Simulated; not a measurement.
# NiCl2N2H4, revPBE: a self-consistent calculation at fixed positions

Program: an electronic-structure code (development build), plane waves with its own PAW datasets. The cell is a known structure type with other elements put in, at an estimated volume. It was generated, and needn't be a real material.

## Input

Lengths are in Å, energies in eV and positions fractional. Keys for the starting density, mixing and convergence are left out.

```yaml
crystal:
  lattice:
    - [3.70060623, 4.3953752, 0.0]
    - [3.70060623, -4.3953752, 0.0]
    - [0.55580536, 0.0, -3.64498529]
  atoms:
    - { symbol: Ni, position: [0.0, 0.0, 0.0] }
    - { symbol: Cl, position: [0.24089, 0.24089, 0.4415] }
    - { symbol: Cl, position: [0.75911, 0.75911, 0.5585] }
    - { symbol: "N", position: [0.24432, 0.75568, 0.0] }
    - { symbol: "N", position: [0.75568, 0.24432, 0.0] }
    - { symbol: H, position: [0.408189, 0.786764, 0.889308] }
    - { symbol: H, position: [0.213236, 0.591811, 0.110692] }
    - { symbol: H, position: [0.591811, 0.213236, 0.110692] }
    - { symbol: H, position: [0.786764, 0.408189, 0.889308] }
kpoints:
  mp_grid: { grid: [3, 3, 5], shift: [0.5, 0.5, 0.0] }
magnetization:
  spin_polarized: false
scf:
  occupations: { method: fermi_dirac }
  lower_state_search: "off"
hamiltonian:
  pseudopotentials: { kind: paw }
  xc: revpbe
basis:
  ecutwfc: 420
```

## Result

- Free energy: -8840.5349 eV per cell, -982.2817 eV per atom (its zero depends on the PAW datasets)
- Energy extrapolated to zero smearing: -8840.3814 eV per cell
- Valence electrons: 46
- k-points at the start of the run: 16
- Spin: not polarised

Electrons near each atom are the smooth valence density's integral over a sphere (radii in Å: Ni 1.38, Cl 1.28, N 1.02, H 0.66). The spheres may overlap, only waves up to 11 Å⁻¹ are summed, and the values aren't ionic charges.

| Atom | Electrons |
|---|---|
| Ni 1 | 17.11 |
| Cl 2 | 6.13 |
| Cl 3 | 6.13 |
| N 4 | 5.16 |
| N 5 | 5.16 |
| H 6 | 1.06 |
| H 7 | 1.06 |
| H 8 | 1.06 |
| H 9 | 1.06 |

Long-wave Fourier components of the smooth valence density, as its integral over the cell times exp(-iG·r), in electrons:

| h k l | d, Å | Re | Im |
|---|---|---|---|
| 0 1 0 | 5.624 | 16.3 | 0.00 |
| 1 0 0 | 5.624 | 16.3 | 0.00 |
| 1 -1 0 | 4.395 | 14.9 | 0.00 |
| 1 1 0 | 3.658 | 14.5 | 0.00 |
| 0 0 1 | 3.645 | 16.0 | 0.00 |
| 0 1 1 | 3.235 | 10.1 | 0.00 |
| 1 0 1 | 3.235 | 10.1 | 0.00 |
| 0 1 -1 | 2.909 | 15.3 | 0.00 |
| 1 0 -1 | 2.909 | 15.3 | 0.00 |
| 0 2 0 | 2.812 | -0.25 | 0.00 |
| 2 0 0 | 2.812 | -0.25 | 0.00 |
| 1 -1 1 | 2.806 | -0.46 | 0.00 |
| 1 -1 -1 | 2.806 | -0.46 | 0.00 |
| 1 1 1 | 2.802 | 26.8 | 0.00 |

This state isn't known to be the ground state.
